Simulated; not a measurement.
# Sn4Co4Er4, r2SCAN: a self-consistent calculation at fixed positions

Program: an electronic-structure code (development build), plane waves with its own PAW datasets. The cell is strained, with displaced atoms. It was generated, and needn't be a real material.

## Input

Lengths are in Å, energies in eV and positions fractional. Keys for the starting density, mixing and convergence are left out.

```yaml
crystal:
  lattice:
    - [7.120136, -0.249655, 0.013457]
    - [-0.158047, 4.479374, -0.012097]
    - [0.014109, -0.020034, 7.473994]
  atoms:
    - { symbol: Sn, position: [0.746739, 0.291085, 0.628424] }
    - { symbol: Sn, position: [0.742781, 0.710379, 0.13831] }
    - { symbol: Sn, position: [0.258221, 0.216235, 0.877142] }
    - { symbol: Sn, position: [0.253964, 0.720405, 0.386513] }
    - { symbol: Co, position: [0.132038, 0.242194, 0.571617] }
    - { symbol: Co, position: [0.356777, 0.720393, 0.048686] }
    - { symbol: Co, position: [0.635799, 0.238528, 0.945] }
    - { symbol: Co, position: [0.835266, 0.7607, 0.442951] }
    - { symbol: Er, position: [0.022844, 0.247517, 0.201017] }
    - { symbol: Er, position: [0.460379, 0.718807, 0.685957] }
    - { symbol: Er, position: [0.523454, 0.241617, 0.301548] }
    - { symbol: Er, position: [0.969251, 0.764128, 0.831858] }
  symmetry: { detect: false, time_reversal: true }
kpoints:
  mp_grid: { grid: [3, 4, 3], shift: [0.0, 0.5, 0.5] }
magnetization:
  spin_polarized: true
scf:
  occupations: { method: fermi_dirac }
  lower_state_search: "off"
hamiltonian:
  pseudopotentials: { kind: paw }
  xc: r2scan
basis:
  ecutwfc: 500
```

## Result

- Free energy: -93081.2716 eV per cell, -7756.7726 eV per atom (its zero depends on the PAW datasets)
- Energy extrapolated to zero smearing: -93081.1022 eV per cell
- Valence electrons: 212
- k-points at the start of the run: 18
- Spin: collinear

Electrons near each atom are the smooth valence density's integral over a sphere (radii in Å: Sn 1.40, Co 1.39, Er 1.40). The spheres may overlap, only waves up to 11 Å⁻¹ are summed, and the values aren't ionic charges. The spin moments are the program's own, from other spheres that don't overlap.

| Atom | Electrons | Spin moment, μB |
|---|---|---|
| Sn 1 | 12.60 | 0.02 |
| Sn 2 | 12.68 | 0.00 |
| Sn 3 | 12.66 | -0.01 |
| Sn 4 | 12.61 | 0.02 |
| Co 5 | 16.51 | 1.59 |
| Co 6 | 16.51 | -1.55 |
| Co 7 | 16.52 | -1.56 |
| Co 8 | 16.53 | 1.63 |
| Er 9 | 19.91 | 2.91 |
| Er 10 | 20.01 | -2.91 |
| Er 11 | 19.97 | -2.89 |
| Er 12 | 19.93 | 2.92 |

Long-wave Fourier components of the smooth valence density, as its integral over the cell times exp(-iG·r), in electrons:

| h k l | d, Å | Re | Im |
|---|---|---|---|
| 0 0 1 | 7.474 | 1.55 | -0.24 |
| 1 0 0 | 7.107 | -3.06 | 0.46 |
| 1 0 1 | 5.159 | -3.82 | -0.50 |
| 1 0 -1 | 5.141 | -12.1 | -1.33 |
| 0 1 0 | 4.471 | -5.76 | -0.52 |
| 1 -1 0 | 3.910 | 6.11 | 0.31 |
| 0 1 -1 | 3.846 | 15.3 | -1.03 |
| 0 1 1 | 3.828 | -11.7 | 1.04 |
| 0 0 2 | 3.737 | -5.20 | 1.81 |
| 1 1 0 | 3.670 | 5.83 | -2.14 |
| 2 0 0 | 3.553 | 9.07 | 2.82 |
| 1 -1 1 | 3.474 | -7.67 | -4.82 |
| 1 -1 -1 | 3.455 | -12.0 | -8.33 |
| 1 0 2 | 3.312 | -0.48 | 1.59 |

This state isn't known to be the ground state. An open f shell has many self-consistent states, and a run often ends in a higher one.
